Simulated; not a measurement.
# Mn2F5, r2SCAN: a self-consistent calculation at fixed positions

Program: an electronic-structure code (development build), plane waves with its own PAW datasets. The cell is a crystal's, with a point defect. It was generated, and needn't be a real material.

## Input

Lengths are in Å, energies in eV and positions fractional. Keys for the starting density, mixing and convergence are left out.

```yaml
crystal:
  lattice:
    - [2.239392, -1.663476, -4.248223]
    - [0.021307, 2.765389, -4.192599]
    - [3.200501, 1.756639, 4.283593]
  atoms:
    - { symbol: Mn, position: [0.984947, 0.025732, 0.00781] }
    - { symbol: Mn, position: [0.502311, 0.499177, 0.519512] }
    - { symbol: F, position: [0.265676, 0.860327, 0.725228] }
    - { symbol: F, position: [0.593463, 0.240318, 0.737837] }
    - { symbol: F, position: [0.073908, 0.42313, 0.246524] }
    - { symbol: F, position: [0.74471, 0.110433, 0.24947] }
    - { symbol: F, position: [0.399651, 0.734092, 0.249469] }
kpoints:
  mp_grid: { grid: [5, 5, 4], shift: [0.5, 0.5, 0.0] }
magnetization:
  spin_polarized: false
scf:
  occupations: { method: fermi_dirac }
  lower_state_search: "off"
hamiltonian:
  pseudopotentials: { kind: paw }
  xc: r2scan
total_charge: 1
basis:
  ecutwfc: 500
```

## Result

- Free energy: -11856.9008 eV per cell, -1693.8430 eV per atom (its zero depends on the PAW datasets)
- Energy extrapolated to zero smearing: -11856.6711 eV per cell
- Valence electrons: 64
- k-points at the start of the run: 51
- Spin: not polarised

Electrons near each atom are the smooth valence density's integral over a sphere (radii in Å: Mn 1.40, F 0.96). The spheres may overlap, only waves up to 11 Å⁻¹ are summed, and the values aren't ionic charges.

| Atom | Electrons |
|---|---|
| Mn 1 | 14.09 |
| Mn 2 | 14.50 |
| F 3 | 6.67 |
| F 4 | 6.67 |
| F 5 | 6.62 |
| F 6 | 6.62 |
| F 7 | 6.62 |

Long-wave Fourier components of the smooth valence density, as its integral over the cell times exp(-iG·r), in electrons:

| h k l | d, Å | Re | Im |
|---|---|---|---|
| 0 0 1 | 4.719 | -1.23 | -5.82 |
| 1 1 -1 | 4.236 | -0.09 | -7.06 |
| 0 1 0 | 4.122 | 2.90 | -4.12 |
| 1 0 0 | 4.104 | -5.56 | -1.81 |
| 1 0 -1 | 3.767 | 20.4 | 9.44 |
| 1 1 0 | 3.694 | 31.3 | 0.21 |
| 0 1 -1 | 3.648 | 20.5 | -5.63 |
| 1 1 -2 | 2.795 | 11.9 | 2.87 |
| 0 1 1 | 2.748 | 19.0 | 1.25 |
| 1 0 1 | 2.691 | 21.4 | -5.40 |
| 2 1 -1 | 2.539 | 7.95 | -2.71 |
| 1 2 -1 | 2.510 | 8.32 | 2.81 |
| 1 -1 0 | 2.475 | 2.31 | 7.39 |
| 1 0 -2 | 2.416 | 5.34 | 1.22 |

This state isn't known to be the ground state.
